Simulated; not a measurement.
# N2Ti2I, PBE with spin-orbit coupling: a self-consistent calculation at fixed positions

Program: an electronic-structure code (development build), plane waves with its own PAW datasets. The cell is a crystal's, with a point defect. It was generated, and needn't be a real material.

## Input

Lengths are in Å, energies in eV and positions fractional. Keys for the starting density, mixing and convergence are left out.

```yaml
crystal:
  lattice:
    - [4.078635, -0.010545, 0.05371]
    - [-0.009405, 3.73178, 0.097751]
    - [0.122044, 0.249034, 8.883551]
  atoms:
    - { symbol: "N", position: [0.957946, 0.007118, 0.97475] }
    - { symbol: "N", position: [0.49065, 0.537397, 0.030609] }
    - { symbol: Ti, position: [0.978143, 0.530434, 0.07578], spin: 1, spin_axis: [0.01373, 0.02802, 0.99951] }
    - { symbol: Ti, position: [0.509848, 0.995508, 0.894865], spin: 1, spin_axis: [0.01373, 0.02802, 0.99951] }
    - { symbol: I, position: [0.467687, 0.503026, 0.668002] }
kpoints:
  mp_grid: { grid: [5, 5, 2], shift: [0.5, 0.5, 0.5] }
magnetization:
  noncollinear: true
  spin_orbit: true
scf:
  occupations: { method: fermi_dirac }
hamiltonian:
  pseudopotentials: { kind: paw_fr }
  xc: pbe
basis:
  ecutwfc: 420
```

## Result

- Free energy: -13287.4452 eV per cell, -2657.4890 eV per atom (its zero depends on the PAW datasets)
- Energy extrapolated to zero smearing: -13287.4030 eV per cell
- Valence electrons: 51
- k-points at the start of the run: 50
- Spin: spinor wavefunctions
- Total spin moment of the cell: about (0.0, 0.0, 0.9) μB

Electrons near each atom are the smooth valence density's integral over a sphere (radii in Å: N 1.02, Ti 1.40, I 1.40). The spheres may overlap, only waves up to 11 Å⁻¹ are summed, and the values aren't ionic charges. The spin moments are the program's own, under a smooth weight round each atom that overlaps its neighbours', so an atom can show some of a neighbour's spin and they needn't add up to the total.

| Atom | Electrons | Spin moment (x, y, z), μB |
|---|---|---|
| N 1 | 4.88 | 0.00, 0.00, 0.02 |
| N 2 | 4.83 | 0.00, 0.00, 0.00 |
| Ti 3 | 11.16 | 0.01, 0.01, 0.54 |
| Ti 4 | 11.07 | 0.00, 0.00, 0.11 |
| I 5 | 15.16 | 0.00, 0.00, 0.00 |

Long-wave Fourier components of the smooth valence density, as its integral over the cell times exp(-iG·r), in electrons:

| h k l | d, Å | Re | Im |
|---|---|---|---|
| 0 0 1 | 8.872 | 20.4 | 15.4 |
| 0 0 2 | 4.436 | 9.04 | -10.1 |
| 1 0 0 | 4.077 | -12.5 | 0.07 |
| 1 0 1 | 3.744 | 8.49 | -14.1 |
| 0 1 0 | 3.728 | -11.7 | 2.87 |
| 1 0 -1 | 3.667 | 4.27 | 20.7 |
| 0 1 1 | 3.505 | 5.67 | 2.04 |
| 0 1 -1 | 3.372 | 4.31 | 2.24 |
| 1 0 2 | 3.043 | 5.94 | 0.55 |
| 1 0 -2 | 2.962 | 9.22 | 4.37 |
| 0 0 3 | 2.957 | 14.2 | -1.26 |
| 0 1 2 | 2.933 | 4.38 | 24.7 |
| 0 1 -2 | 2.780 | 1.44 | -20.9 |
| 1 -1 0 | 2.760 | 2.22 | 2.40 |

This state isn't known to be the ground state.
